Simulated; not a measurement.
# Tl6Pr2, PBE: a self-consistent calculation at fixed positions

Program: an electronic-structure code (development build), plane waves with its own PAW datasets. The cell matches entry 1537772 of the Crystallography Open Database, at 0.965 times its volume per atom.

## Input

Lengths are in Å, energies in eV and positions fractional. Keys for the starting density, mixing and convergence are left out.

```yaml
crystal:
  lattice:
    - [4.69587294, 0.0, 4.69587294]
    - [0.0, 4.69587294, 0.0]
    - [4.69587294, 0.0, -4.69587294]
  atoms:
    - { symbol: Tl, position: [0.25, 0.5, 0.75] }
    - { symbol: Tl, position: [0.75, 0.5, 0.25] }
    - { symbol: Tl, position: [0.0, 0.0, 0.5] }
    - { symbol: Tl, position: [0.5, 0.0, 0.0] }
    - { symbol: Tl, position: [0.25, 0.5, 0.25] }
    - { symbol: Tl, position: [0.75, 0.5, 0.75] }
    - { symbol: Pr, position: [0.0, 0.0, 0.0] }
    - { symbol: Pr, position: [0.5, 0.0, 0.5] }
kpoints:
  mp_grid: { grid: [3, 4, 3], shift: [0.0, 0.0, 0.0] }
magnetization:
  spin_polarized: true
scf:
  occupations: { method: fermi_dirac }
hamiltonian:
  pseudopotentials: { kind: paw }
  xc: pbe
basis:
  ecutwfc: 420
```

## Result

- Free energy: -82536.2180 eV per cell, -10317.0272 eV per atom (its zero depends on the PAW datasets)
- Energy extrapolated to zero smearing: -82536.0364 eV per cell
- Valence electrons: 104
- k-points at the start of the run: 9
- Spin: collinear
- Total spin moment of the cell: about 4.7 μB

Electrons near each atom are the smooth valence density's integral over a sphere (radii in Å: Tl 1.40, Pr 1.40). The spheres may overlap, only waves up to 11 Å⁻¹ are summed, and the values aren't ionic charges. The spin moments are the program's own, from other spheres that don't overlap.

| Atom | Electrons | Spin moment, μB |
|---|---|---|
| Tl 1 | 11.37 | 0.01 |
| Tl 2 | 11.37 | 0.01 |
| Tl 3 | 11.37 | 0.01 |
| Tl 4 | 11.37 | 0.01 |
| Tl 5 | 11.37 | 0.01 |
| Tl 6 | 11.37 | 0.01 |
| Pr 7 | 10.49 | 2.21 |
| Pr 8 | 10.49 | 2.21 |

Long-wave Fourier components of the smooth valence density, as its integral over the cell times exp(-iG·r), in electrons:

| h k l | d, Å | Re | Im |
|---|---|---|---|
| 0 1 0 | 4.696 | -1.81 | 0.00 |
| 1 0 1 | 4.696 | -1.80 | 0.00 |
| 1 0 -1 | 4.696 | -1.80 | 0.00 |
| 0 0 2 | 3.321 | -2.62 | 0.00 |
| 1 1 1 | 3.321 | -2.61 | 0.00 |
| 1 1 -1 | 3.321 | -2.61 | 0.00 |
| 1 -1 1 | 3.321 | -2.61 | 0.00 |
| 1 -1 -1 | 3.321 | -2.61 | 0.00 |
| 2 0 0 | 3.321 | -2.62 | 0.00 |
| 0 1 2 | 2.711 | 46.3 | 0.00 |
| 0 1 -2 | 2.711 | 46.3 | 0.00 |
| 2 1 0 | 2.711 | 46.3 | 0.00 |
| 2 -1 0 | 2.711 | 46.3 | 0.00 |
| 0 2 0 | 2.348 | 37.3 | 0.00 |

This state isn't known to be the ground state. An open f shell has many self-consistent states, and a run often ends in a higher one.
